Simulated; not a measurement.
# Ir16, PBE: a self-consistent calculation at fixed positions

Program: an electronic-structure code (development build), plane waves with its own PAW datasets. The cell is strained, with displaced atoms. It was generated, and needn't be a real material.

## Input

Lengths are in Å, energies in eV and positions fractional. Keys for the starting density, mixing and convergence are left out.

```yaml
crystal:
  lattice:
    - [-3.790539, -3.867068, -0.049166]
    - [5.814084, -4.019927, -1.847141]
    - [1.994825, -0.025806, 5.763427]
  atoms:
    - { symbol: Ir, position: [0.996748, 0.998583, 0.004013] }
    - { symbol: Ir, position: [0.75738, 0.750759, 0.251451] }
    - { symbol: Ir, position: [0.496753, 0.50366, 0.507895] }
    - { symbol: Ir, position: [0.998514, 0.494156, 0.503969] }
    - { symbol: Ir, position: [0.87154, 0.628901, 0.886796] }
    - { symbol: Ir, position: [0.23875, 0.249152, 0.740788] }
    - { symbol: Ir, position: [0.752861, 0.245668, 0.739853] }
    - { symbol: Ir, position: [0.619571, 0.379059, 0.123584] }
    - { symbol: Ir, position: [0.504081, 0.988047, 0.001439] }
    - { symbol: Ir, position: [0.367785, 0.129323, 0.377892] }
    - { symbol: Ir, position: [0.872566, 0.113928, 0.372383] }
    - { symbol: Ir, position: [0.251041, 0.736238, 0.252928] }
    - { symbol: Ir, position: [0.115105, 0.877157, 0.622782] }
    - { symbol: Ir, position: [0.623422, 0.861081, 0.61814] }
    - { symbol: Ir, position: [0.364428, 0.614796, 0.861974] }
    - { symbol: Ir, position: [0.149123, 0.383405, 0.12875] }
kpoints:
  mp_grid: { grid: [4, 3, 3], shift: [0.5, 0.5, 0.5] }
magnetization:
  spin_polarized: false
scf:
  occupations: { method: fermi_dirac }
  lower_state_search: "off"
hamiltonian:
  pseudopotentials: { kind: paw }
  xc: pbe
basis:
  ecutwfc: 420
```

## Result

- Free energy: -190964.1967 eV per cell, -11935.2623 eV per atom (its zero depends on the PAW datasets)
- Energy extrapolated to zero smearing: -190963.9644 eV per cell
- Valence electrons: 272
- k-points at the start of the run: 18
- Spin: not polarised

Electrons near each atom are the smooth valence density's integral over a sphere (radii in Å: Ir 1.40). The spheres may overlap, only waves up to 11 Å⁻¹ are summed, and the values aren't ionic charges.

| Atom | Electrons |
|---|---|
| Ir 1 | 16.13 |
| Ir 2 | 16.22 |
| Ir 3 | 16.25 |
| Ir 4 | 16.19 |
| Ir 5 | 16.18 |
| Ir 6 | 16.19 |
| Ir 7 | 16.10 |
| Ir 8 | 16.11 |
| Ir 9 | 16.08 |
| Ir 10 | 16.13 |
| Ir 11 | 16.19 |
| Ir 12 | 16.19 |
| Ir 13 | 16.16 |
| Ir 14 | 16.18 |
| Ir 15 | 16.22 |
| Ir 16 | 16.19 |

Long-wave Fourier components of the smooth valence density, as its integral over the cell times exp(-iG·r), in electrons:

| h k l | d, Å | Re | Im |
|---|---|---|---|
| 0 1 0 | 7.209 | -2.42 | 2.67 |
| 0 0 1 | 5.928 | -3.04 | -0.17 |
| 1 0 0 | 5.196 | 1.12 | -1.38 |
| 0 1 -1 | 4.612 | -1.62 | 2.47 |
| 1 -1 0 | 4.579 | 6.46 | 4.55 |
| 0 1 1 | 4.546 | 0.25 | 0.95 |
| 1 0 -1 | 4.458 | -0.25 | -0.08 |
| 1 -1 -1 | 4.027 | 0.86 | -0.41 |
| 1 1 0 | 3.926 | 0.19 | 4.39 |
| 0 2 0 | 3.604 | 2.02 | -0.39 |
| 1 1 -1 | 3.593 | -4.40 | 1.48 |
| 1 0 1 | 3.521 | -0.53 | 1.06 |
| 1 -1 1 | 3.321 | -1.53 | -1.78 |
| 1 -2 0 | 3.213 | 1.80 | -0.01 |

This state isn't known to be the ground state.
